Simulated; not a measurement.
# YNaS2, r2SCAN: a self-consistent calculation at fixed positions

Program: an electronic-structure code (development build), plane waves with its own PAW datasets. The cell is strained, with displaced atoms. It was generated, and needn't be a real material.

## Input

Lengths are in Å, energies in eV and positions fractional. Keys for the starting density, mixing and convergence are left out.

```yaml
crystal:
  lattice:
    - [3.88325, -0.020903, -0.053418]
    - [-1.959727, 3.290167, -0.038486]
    - [-2.036981, 0.977811, 6.395301]
  atoms:
    - { symbol: "Y", position: [0.534655, 0.524393, 0.498655] }
    - { symbol: Na, position: [0.96536, 0.940662, 0.002995] }
    - { symbol: S, position: [0.249609, 0.786377, 0.727315] }
    - { symbol: S, position: [0.780532, 0.244712, 0.261347] }
kpoints:
  mp_grid: { grid: [6, 6, 3], shift: [0.5, 0.5, 0.0] }
magnetization:
  spin_polarized: false
scf:
  occupations: { method: gaussian, width: 0.0141 }
  lower_state_search: "off"
hamiltonian:
  pseudopotentials: { kind: paw }
  xc: r2scan
basis:
  ecutwfc: 500
```

## Result

- Free energy: -7168.1905 eV per cell, -1792.0476 eV per atom (its zero depends on the PAW datasets)
- Energy extrapolated to zero smearing: -7168.1905 eV per cell
- Valence electrons: 32
- k-points at the start of the run: 54
- Spin: not polarised

Electrons near each atom are the smooth valence density's integral over a sphere (radii in Å: Y 1.40, Na 1.40, S 1.32). The spheres may overlap, only waves up to 11 Å⁻¹ are summed, and the values aren't ionic charges.

| Atom | Electrons |
|---|---|
| Y 1 | 8.96 |
| Na 2 | 8.37 |
| S 3 | 5.53 |
| S 4 | 5.51 |

Long-wave Fourier components of the smooth valence density, as the integral over the cell of the density times exp(-iG·r), in electrons:

| h k l | d, Å | Re | Im |
|---|---|---|---|
| 0 0 1 | 6.385 | -1.83 | -0.28 |
| 1 -1 -1 | 3.309 | 0.29 | -0.49 |
| 0 1 0 | 3.252 | 1.60 | 3.30 |
| 1 0 0 | 3.250 | 1.79 | 2.66 |
| 0 0 2 | 3.192 | 6.60 | -0.59 |
| 1 0 -1 | 3.183 | 6.11 | 1.13 |
| 1 -1 0 | 3.165 | 6.48 | -1.44 |
| 0 1 1 | 3.064 | 6.00 | 1.91 |
| 0 1 -1 | 2.756 | 15.1 | 1.09 |
| 1 -1 -2 | 2.754 | 15.8 | -1.46 |
| 1 0 1 | 2.675 | 14.9 | 0.07 |
| 1 0 -2 | 2.567 | 2.32 | 2.51 |
| 1 -1 1 | 2.520 | 3.16 | -0.78 |
| 0 1 2 | 2.443 | 2.08 | 2.54 |

This state isn't known to be the ground state.
